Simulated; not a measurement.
# Rb3Cl5BrSc, BLYP: a self-consistent calculation at fixed positions

Program: an electronic-structure code (development build), plane waves with its own PAW datasets. The cell is a crystal's, with a point defect. It was generated, and needn't be a real material.

## Input

Lengths are in Å, energies in eV and positions fractional. Keys for the starting density, mixing and convergence are left out.

```yaml
crystal:
  lattice:
    - [0.039607, 5.365732, 5.33266]
    - [5.375547, 0.027109, 5.345157]
    - [5.346008, 5.34869, 0.056648]
  atoms:
    - { symbol: Rb, position: [0.180267, 0.215662, 0.300335] }
    - { symbol: Rb, position: [0.806427, 0.741356, 0.69149] }
    - { symbol: Rb, position: [0.550086, 0.482949, 0.51387] }
    - { symbol: Cl, position: [0.236939, 0.783015, 0.761261] }
    - { symbol: Br, position: [0.794786, 0.217504, 0.748758] }
    - { symbol: Cl, position: [0.759651, 0.208744, 0.295708] }
    - { symbol: Cl, position: [0.203235, 0.8106, 0.223501] }
    - { symbol: Cl, position: [0.794883, 0.738257, 0.244289] }
    - { symbol: Cl, position: [0.231763, 0.255144, 0.756861] }
    - { symbol: Sc, position: [0.99406, 0.001598, 0.973321] }
kpoints:
  mp_grid: { grid: [3, 3, 3], shift: [0.0, 0.5, 0.5] }
magnetization:
  spin_polarized: false
scf:
  occupations: { method: fermi_dirac }
  lower_state_search: "off"
hamiltonian:
  pseudopotentials: { kind: paw }
  xc: blyp
total_charge: 2
basis:
  ecutwfc: 420
```

## Result

- Free energy: -20220.3218 eV per cell, -2022.0322 eV per atom (its zero depends on the PAW datasets)
- Energy extrapolated to zero smearing: -20220.1075 eV per cell
- Valence electrons: 78
- k-points at the start of the run: 14
- Spin: not polarised

Electrons near each atom are the smooth valence density's integral over a sphere (radii in Å: Rb 1.40, Cl 1.28, Br 1.40, Sc 1.40). The spheres may overlap, only waves up to 11 Å⁻¹ are summed, and the values aren't ionic charges.

| Atom | Electrons |
|---|---|
| Rb 1 | 7.42 |
| Rb 2 | 7.41 |
| Rb 3 | 7.64 |
| Cl 4 | 6.17 |
| Br 5 | 6.23 |
| Cl 6 | 6.07 |
| Cl 7 | 6.05 |
| Cl 8 | 6.15 |
| Cl 9 | 6.06 |
| Sc 10 | 9.76 |

Long-wave Fourier components of the smooth valence density, as its integral over the cell times exp(-iG·r), in electrons:

| h k l | d, Å | Re | Im |
|---|---|---|---|
| 1 1 1 | 6.204 | 2.99 | 3.05 |
| 0 1 0 | 6.162 | 8.66 | -0.66 |
| 1 0 0 | 6.143 | 14.3 | 2.34 |
| 0 0 1 | 6.117 | -2.77 | 2.04 |
| 1 0 1 | 5.343 | 13.4 | -5.67 |
| 0 1 1 | 5.341 | 13.4 | 1.31 |
| 1 1 0 | 5.310 | 14.4 | -3.01 |
| 1 2 1 | 3.790 | 12.9 | 4.51 |
| 2 1 1 | 3.782 | 12.9 | 0.73 |
| 1 1 2 | 3.781 | 14.1 | 4.42 |
| 1 -1 0 | 3.774 | 15.3 | -4.53 |
| 0 1 -1 | 3.751 | 13.5 | 3.83 |
| 1 0 -1 | 3.741 | 10.9 | -3.63 |
| 1 2 2 | 3.235 | -1.50 | 3.06 |

This state isn't known to be the ground state.
